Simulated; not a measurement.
# BaGd2NiO5, PBE: a self-consistent calculation at fixed positions

Program: an electronic-structure code (development build), plane waves with its own PAW datasets. The cell is a known structure type with other elements put in, then strained and with its atoms displaced. It was generated, and needn't be a real material.

## Input

Lengths are in Å, energies in eV and positions fractional. Keys for the starting density, mixing and convergence are left out.

```yaml
crystal:
  lattice:
    - [0.023985, 5.990501, 0.006281]
    - [3.910843, 0.015539, -0.038514]
    - [2.025901, 2.99684, -5.80711]
  atoms:
    - { symbol: Ba, position: [0.002273, 0.99059, 0.002039] }
    - { symbol: Gd, position: [0.699881, 0.197617, 0.590353] }
    - { symbol: Gd, position: [0.298733, 0.816633, 0.402716] }
    - { symbol: Ni, position: [0.495655, 0.488439, 0.005141] }
    - { symbol: O, position: [0.115401, 0.366312, 0.285497] }
    - { symbol: O, position: [0.601307, 0.357058, 0.297891] }
    - { symbol: O, position: [0.875632, 0.656712, 0.708086] }
    - { symbol: O, position: [0.415684, 0.658911, 0.708387] }
    - { symbol: O, position: [0.498228, 0.990753, 0.996746] }
kpoints:
  mp_grid: { grid: [4, 5, 3], shift: [0.0, 0.0, 0.5] }
magnetization:
  spin_polarized: false
scf:
  occupations: { method: fermi_dirac }
  lower_state_search: "off"
hamiltonian:
  pseudopotentials: { kind: paw }
  xc: pbe
basis:
  ecutwfc: 420
```

## Result

- Free energy: -33286.5660 eV per cell, -3698.5073 eV per atom (its zero depends on the PAW datasets)
- Energy extrapolated to zero smearing: -33285.7349 eV per cell
- Valence electrons: 94
- k-points at the start of the run: 31
- Spin: not polarised

Electrons near each atom are the smooth valence density's integral over a sphere (radii in Å: Ba 1.40, Gd 1.40, Ni 1.38, O 0.95). The spheres may overlap, only waves up to 11 Å⁻¹ are summed, and the values aren't ionic charges.

| Atom | Electrons |
|---|---|
| Ba 1 | 7.33 |
| Gd 2 | 15.92 |
| Gd 3 | 15.84 |
| Ni 4 | 17.74 |
| O 5 | 5.59 |
| O 6 | 5.60 |
| O 7 | 5.58 |
| O 8 | 5.59 |
| O 9 | 5.68 |

Long-wave Fourier components of the smooth valence density, as its integral over the cell times exp(-iG·r), in electrons:

| h k l | d, Å | Re | Im |
|---|---|---|---|
| 0 0 1 | 5.790 | -1.71 | -1.04 |
| 1 0 0 | 5.325 | -25.1 | 0.10 |
| 1 0 1 | 5.316 | -24.0 | -1.57 |
| 0 1 1 | 3.727 | -12.3 | 0.67 |
| 0 1 0 | 3.683 | -8.09 | -0.14 |
| 1 1 1 | 3.286 | -7.78 | 0.97 |
| 1 -1 0 | 3.262 | -8.10 | -1.74 |
| 1 0 -1 | 3.248 | 4.68 | -0.99 |
| 1 0 2 | 3.241 | 3.17 | 0.38 |
| 2 0 1 | 2.995 | 24.5 | 1.45 |
| 0 0 2 | 2.895 | 13.4 | -0.45 |
| 1 1 2 | 2.877 | 29.8 | 1.30 |
| 1 -1 -1 | 2.864 | 29.2 | -0.14 |
| 1 1 0 | 2.839 | 26.9 | 0.07 |

This state isn't known to be the ground state.
